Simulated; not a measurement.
# Mn2Se2, revPBE0: a self-consistent calculation at fixed positions

Program: an electronic-structure code (development build), plane waves with its own PAW datasets. The cell is strained, with displaced atoms. It was generated, and needn't be a real material.

## Input

Lengths are in Å, energies in eV and positions fractional. Keys for the starting density, mixing and convergence are left out.

```yaml
crystal:
  lattice:
    - [2.023665, 3.496429, 0.02774]
    - [-2.144312, 3.566085, 0.039252]
    - [-0.018776, 0.063087, 6.850819]
  atoms:
    - { symbol: Mn, position: [0.33338, 0.33297, 0.985843], spin: 4.5 }
    - { symbol: Mn, position: [0.654865, 0.683155, 0.513476], spin: -4.5 }
    - { symbol: Se, position: [0.348748, 0.289064, 0.364808], spin: 0.0 }
    - { symbol: Se, position: [0.689164, 0.637891, 0.904213], spin: 0.0 }
kpoints:
  mp_grid: { grid: [5, 5, 3], shift: [0, 0, 0] }
magnetization:
  spin_polarized: true
scf:
  occupations: { method: fermi_dirac }
hamiltonian:
  pseudopotentials: { kind: paw }
  xc: revpbe0
basis:
  ecutwfc: 420
```

## Result

- Free energy: -18752.8678 eV per cell, -4688.2169 eV per atom (its zero depends on the PAW datasets)
- Energy extrapolated to zero smearing: -18752.8678 eV per cell
- Valence electrons: 62
- k-points at the start of the run: 38
- Spin: collinear
- Total spin moment of the cell: about 0.0 μB

Electrons near each atom are the smooth valence density's integral over a sphere (radii in Å: Mn 1.40, Se 1.40). The spheres may overlap, only waves up to 11 Å⁻¹ are summed, and the values aren't ionic charges. The spin moments are the program's own, from other spheres that don't overlap.

| Atom | Electrons | Spin moment, μB |
|---|---|---|
| Mn 1 | 14.12 | 4.25 |
| Mn 2 | 13.86 | -4.36 |
| Se 3 | 15.19 | -0.01 |
| Se 4 | 15.31 | 0.03 |

Long-wave Fourier components of the smooth valence density, as its integral over the cell times exp(-iG·r), in electrons:

| h k l | d, Å | Re | Im |
|---|---|---|---|
| 0 0 1 | 6.850 | 2.41 | -0.41 |
| 0 1 0 | 3.642 | -21.2 | -2.07 |
| 1 0 0 | 3.536 | -23.4 | 0.95 |
| 1 1 0 | 3.529 | -24.9 | -1.34 |
| 0 0 2 | 3.425 | 24.5 | 23.0 |
| 0 1 1 | 3.235 | -18.6 | -7.44 |
| 0 1 -1 | 3.197 | 7.97 | -1.47 |
| 1 1 1 | 3.161 | 12.8 | 5.73 |
| 1 0 1 | 3.148 | -11.2 | -1.58 |
| 1 0 -1 | 3.136 | 14.2 | -4.69 |
| 1 1 -1 | 3.114 | -11.2 | 2.62 |
| 0 1 2 | 2.513 | -4.95 | -4.07 |
| 1 1 2 | 2.481 | -12.1 | -14.0 |
| 0 1 -2 | 2.478 | -15.2 | 12.3 |

This state isn't known to be the ground state.
